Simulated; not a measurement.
# F3KCu, r2SCAN: a self-consistent calculation at fixed positions

Program: an electronic-structure code (development build), plane waves with its own PAW datasets. The cell is a known structure type with other elements put in, at an estimated volume. It was generated, and needn't be a real material.

## Input

Lengths are in Å, energies in eV and positions fractional. Keys for the starting density, mixing and convergence are left out.

```yaml
crystal:
  lattice:
    - [4.148976, 0.0, 0.0]
    - [0.0, 4.148976, 0.0]
    - [0.0, 0.0, 4.148976]
  atoms:
    - { symbol: F, position: [0.5, 0.0, 0.0] }
    - { symbol: F, position: [0.0, 0.5, 0.0] }
    - { symbol: F, position: [0.0, 0.0, 0.5] }
    - { symbol: K, position: [0.5, 0.5, 0.5] }
    - { symbol: Cu, position: [0.0, 0.0, 0.0] }
kpoints:
  mp_grid: { grid: [4, 4, 4], shift: [0.5, 0.5, 0.5] }
magnetization:
  spin_polarized: false
scf:
  occupations: { method: fermi_dirac }
  lower_state_search: "off"
hamiltonian:
  pseudopotentials: { kind: paw }
  xc: r2scan
basis:
  ecutwfc: 500
```

## Result

- Free energy: -10605.8233 eV per cell, -2121.1647 eV per atom (its zero depends on the PAW datasets)
- Energy extrapolated to zero smearing: -10605.7897 eV per cell
- Valence electrons: 49
- k-points at the start of the run: 4
- Spin: not polarised

Electrons near each atom are the smooth valence density's integral over a sphere (radii in Å: F 0.96, K 1.40, Cu 1.40). The spheres may overlap, only waves up to 11 Å⁻¹ are summed, and the values aren't ionic charges.

| Atom | Electrons |
|---|---|
| F 1 | 6.70 |
| F 2 | 6.70 |
| F 3 | 6.70 |
| K 4 | 7.82 |
| Cu 5 | 18.37 |

Long-wave Fourier components of the smooth valence density, as the integral over the cell of the density times exp(-iG·r), in electrons:

| h k l | d, Å | Re | Im |
|---|---|---|---|
| 0 0 1 | 4.149 | 16.0 | 0.00 |
| 0 1 0 | 4.149 | 16.0 | 0.00 |
| 1 0 0 | 4.149 | 16.0 | 0.00 |
| 0 1 1 | 2.934 | 13.7 | 0.00 |
| 0 1 -1 | 2.934 | 13.7 | 0.00 |
| 1 0 1 | 2.934 | 13.7 | 0.00 |
| 1 0 -1 | 2.934 | 13.7 | 0.00 |
| 1 1 0 | 2.934 | 13.7 | 0.00 |
| 1 -1 0 | 2.934 | 13.7 | 0.00 |
| 1 1 1 | 2.395 | -5.26 | 0.00 |
| 1 1 -1 | 2.395 | -5.26 | 0.00 |
| 1 -1 1 | 2.395 | -5.26 | 0.00 |
| 1 -1 -1 | 2.395 | -5.26 | 0.00 |
| 0 0 2 | 2.075 | 27.3 | 0.00 |

This state isn't known to be the ground state.
